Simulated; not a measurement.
# P8K8, r2SCAN: a self-consistent calculation at fixed positions

Program: an electronic-structure code (development build), plane waves with its own PAW datasets. The cell matches entry 1528278 of the Crystallography Open Database, at 1.010 times its volume per atom.

## Input

Lengths are in Å, energies in eV and positions fractional. Keys for the starting density, mixing and convergence are left out.

```yaml
crystal:
  lattice:
    - [6.52256114, 0.0, 0.0]
    - [0.0, 6.0368812, 0.0]
    - [0.0, 0.0, 11.32718001]
  atoms:
    - { symbol: P, position: [0.34, 0.158, 0.282] }
    - { symbol: P, position: [0.16, 0.842, 0.782] }
    - { symbol: P, position: [0.84, 0.342, 0.718] }
    - { symbol: P, position: [0.66, 0.658, 0.218] }
    - { symbol: K, position: [0.403, 0.92, 0.036] }
    - { symbol: K, position: [0.097, 0.08, 0.536] }
    - { symbol: K, position: [0.903, 0.58, 0.964] }
    - { symbol: K, position: [0.597, 0.42, 0.464] }
    - { symbol: P, position: [0.428, 0.417, 0.15] }
    - { symbol: P, position: [0.072, 0.583, 0.65] }
    - { symbol: P, position: [0.928, 0.083, 0.85] }
    - { symbol: P, position: [0.572, 0.917, 0.35] }
    - { symbol: K, position: [0.141, 0.652, 0.334] }
    - { symbol: K, position: [0.359, 0.348, 0.834] }
    - { symbol: K, position: [0.641, 0.848, 0.666] }
    - { symbol: K, position: [0.859, 0.152, 0.166] }
kpoints:
  mp_grid: { grid: [3, 3, 2], shift: [0.5, 0.0, 0.0] }
magnetization:
  spin_polarized: false
scf:
  occupations: { method: fermi_dirac }
  lower_state_search: "off"
hamiltonian:
  pseudopotentials: { kind: paw }
  xc: r2scan
basis:
  ecutwfc: 500
```

## Result

- Free energy: -18421.9276 eV per cell, -1151.3705 eV per atom (its zero depends on the PAW datasets)
- Energy extrapolated to zero smearing: -18421.9273 eV per cell
- Valence electrons: 112
- k-points at the start of the run: 8
- Spin: not polarised

Electrons near each atom are the smooth valence density's integral over a sphere (radii in Å: P 1.39, K 1.40). The spheres may overlap, only waves up to 11 Å⁻¹ are summed, and the values aren't ionic charges.

| Atom | Electrons |
|---|---|
| P 1 | 4.67 |
| P 2 | 4.67 |
| P 3 | 4.67 |
| P 4 | 4.67 |
| K 5 | 7.87 |
| K 6 | 7.87 |
| K 7 | 7.87 |
| K 8 | 7.87 |
| P 9 | 4.63 |
| P 10 | 4.63 |
| P 11 | 4.63 |
| P 12 | 4.63 |
| K 13 | 7.86 |
| K 14 | 7.86 |
| K 15 | 7.86 |
| K 16 | 7.86 |

Long-wave Fourier components of the smooth valence density, as its integral over the cell times exp(-iG·r), in electrons:

| h k l | d, Å | Re | Im |
|---|---|---|---|
| 0 0 2 | 5.664 | -7.17 | 0.00 |
| 1 0 1 | 5.652 | 0.00 | 8.73 |
| 1 0 -1 | 5.652 | 0.00 | -8.73 |
| 0 1 1 | 5.327 | 0.00 | -0.24 |
| 0 1 -1 | 5.327 | 0.00 | -0.24 |
| 1 1 0 | 4.431 | 0.00 | -2.47 |
| 1 -1 0 | 4.431 | 0.00 | -2.47 |
| 1 0 2 | 4.276 | 9.97 | 0.00 |
| 1 0 -2 | 4.276 | -9.97 | 0.00 |
| 0 1 2 | 4.130 | 0.00 | -9.88 |
| 0 1 -2 | 4.130 | 0.00 | 9.88 |
| 1 1 1 | 4.126 | -6.88 | -4.87 |
| 1 1 -1 | 4.126 | -6.88 | 4.87 |
| 1 -1 1 | 4.126 | -6.88 | 4.87 |

This state isn't known to be the ground state.
